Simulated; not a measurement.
# Bi4K2Be4, a composed functional: a self-consistent calculation at fixed positions

Program: an electronic-structure code (development build), plane waves with its own PAW datasets. The cell is a known structure type with other elements put in, then strained and with its atoms displaced. It was generated, and needn't be a real material.

## Input

Lengths are in Å, energies in eV and positions fractional. Keys for the starting density, mixing and convergence are left out.

```yaml
crystal:
  lattice:
    - [4.664265, -0.08246, 0.06732]
    - [-0.08246, 4.723673, -0.139174]
    - [0.166122, -0.343433, 11.605233]
  atoms:
    - { symbol: Bi, position: [0.168819, 0.252821, 0.358271] }
    - { symbol: Bi, position: [0.815504, 0.754565, 0.65345] }
    - { symbol: K, position: [0.241086, 0.200005, 0.74418] }
    - { symbol: K, position: [0.762797, 0.730489, 0.238712] }
    - { symbol: Be, position: [0.280719, 0.234699, 0.117485] }
    - { symbol: Be, position: [0.684443, 0.728585, 0.886258] }
    - { symbol: Bi, position: [0.743387, 0.229339, 0.018941] }
    - { symbol: Bi, position: [0.274093, 0.829691, 0.984257] }
    - { symbol: Be, position: [0.740525, 0.229526, 0.491718] }
    - { symbol: Be, position: [0.279169, 0.765228, 0.484226] }
kpoints:
  mp_grid: { grid: [4, 4, 2], shift: [0.0, 0.5, 0.5] }
magnetization:
  spin_polarized: false
scf:
  occupations: { method: fermi_dirac }
  lower_state_search: "off"
hamiltonian:
  pseudopotentials: { kind: paw }
  xc: { exchange: { pbe: 0.61, rpw86: 0.39 }, correlation: lda }
basis:
  ecutwfc: 420
```

## Result

- Free energy: -53625.0473 eV per cell, -5362.5047 eV per atom (its zero depends on the PAW datasets)
- Energy extrapolated to zero smearing: -53625.0022 eV per cell
- Valence electrons: 86
- k-points at the start of the run: 16
- Spin: not polarised

Electrons near each atom are the smooth valence density's integral over a sphere (radii in Å: Bi 1.40, K 1.40, Be 1.31). The spheres may overlap, only waves up to 11 Å⁻¹ are summed, and the values aren't ionic charges.

| Atom | Electrons |
|---|---|
| Bi 1 | 12.98 |
| Bi 2 | 12.93 |
| K 3 | 7.90 |
| K 4 | 7.88 |
| Be 5 | 1.81 |
| Be 6 | 1.78 |
| Bi 7 | 13.06 |
| Bi 8 | 13.16 |
| Be 9 | 1.38 |
| Be 10 | 1.31 |

Long-wave Fourier components of the smooth valence density, as its integral over the cell times exp(-iG·r), in electrons:

| h k l | d, Å | Re | Im |
|---|---|---|---|
| 0 0 1 | 11.587 | 10.6 | 0.08 |
| 0 0 2 | 5.793 | 5.72 | -1.22 |
| 0 1 0 | 4.715 | 8.47 | -1.02 |
| 1 0 0 | 4.661 | 7.75 | 0.54 |
| 0 1 -1 | 4.459 | 14.6 | -3.29 |
| 1 0 1 | 4.365 | -9.81 | 0.03 |
| 1 0 -1 | 4.284 | -6.37 | 1.90 |
| 0 1 1 | 4.281 | -2.21 | 3.50 |
| 0 0 3 | 3.862 | 34.1 | -3.07 |
| 0 1 -2 | 3.766 | -8.56 | -2.54 |
| 1 0 2 | 3.681 | 14.3 | -0.70 |
| 1 0 -2 | 3.584 | -24.2 | -1.69 |
| 0 1 2 | 3.557 | 17.4 | -2.41 |
| 1 -1 0 | 3.372 | 9.50 | -3.55 |

This state isn't known to be the ground state.
